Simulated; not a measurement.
# GdRh2B2, r2SCAN: a self-consistent calculation at fixed positions

Program: an electronic-structure code (development build), plane waves with its own PAW datasets. The cell is a known structure type with other elements put in, then strained and with its atoms displaced. It was generated, and needn't be a real material.

## Input

Lengths are in Å, energies in eV and positions fractional. Keys for the starting density, mixing and convergence are left out.

```yaml
crystal:
  lattice:
    - [-0.014828, 3.732371, 0.015009]
    - [3.788995, -0.014828, -0.074171]
    - [1.978647, 1.840243, -4.683572]
  atoms:
    - { symbol: Gd, position: [0.968244, 0.958802, 0.028878] }
    - { symbol: Rh, position: [0.685072, 0.24856, 0.520434] }
    - { symbol: Rh, position: [0.260885, 0.731519, 0.50147] }
    - { symbol: B, position: [0.383109, 0.284728, 0.248777] }
    - { symbol: B, position: [0.694466, 0.678243, 0.728073] }
kpoints:
  mp_grid: { grid: [5, 5, 4], shift: [0.5, 0.5, 0.0] }
magnetization:
  spin_polarized: false
scf:
  occupations: { method: fermi_dirac }
  lower_state_search: standard
hamiltonian:
  pseudopotentials: { kind: paw }
  xc: r2scan
basis:
  ecutwfc: 500
```

## Result

- Free energy: -22483.6662 eV per cell, -4496.7332 eV per atom (its zero depends on the PAW datasets)
- Energy extrapolated to zero smearing: -22483.5936 eV per cell
- Valence electrons: 58
- k-points at the start of the run: 51
- Spin: not polarised

Electrons near each atom are the smooth valence density's integral over a sphere (radii in Å: Gd 1.40, Rh 1.40, B 1.15). The spheres may overlap, only waves up to 11 Å⁻¹ are summed, and the values aren't ionic charges.

| Atom | Electrons |
|---|---|
| Gd 1 | 16.00 |
| Rh 2 | 16.88 |
| Rh 3 | 16.98 |
| B 4 | 2.95 |
| B 5 | 3.01 |

Long-wave Fourier components of the smooth valence density, as its integral over the cell times exp(-iG·r), in electrons:

| h k l | d, Å | Re | Im |
|---|---|---|---|
| 0 0 1 | 4.651 | -14.2 | -0.64 |
| 0 1 1 | 3.556 | 11.6 | 0.33 |
| 1 0 0 | 3.473 | 4.19 | 1.86 |
| 0 1 0 | 3.460 | 9.09 | 2.80 |
| 1 0 1 | 3.454 | 13.4 | 1.10 |
| 1 -1 0 | 2.668 | -6.90 | -3.36 |
| 1 1 1 | 2.648 | -7.89 | -0.65 |
| 0 1 2 | 2.446 | 6.35 | -0.48 |
| 1 0 -1 | 2.394 | 14.0 | 3.85 |
| 1 0 2 | 2.376 | 7.31 | -1.52 |
| 0 1 -1 | 2.354 | 8.88 | 3.55 |
| 1 -1 -1 | 2.348 | 23.8 | 3.60 |
| 0 0 2 | 2.326 | 22.0 | -5.32 |
| 1 1 2 | 2.323 | 25.1 | 2.36 |

This state isn't known to be the ground state.
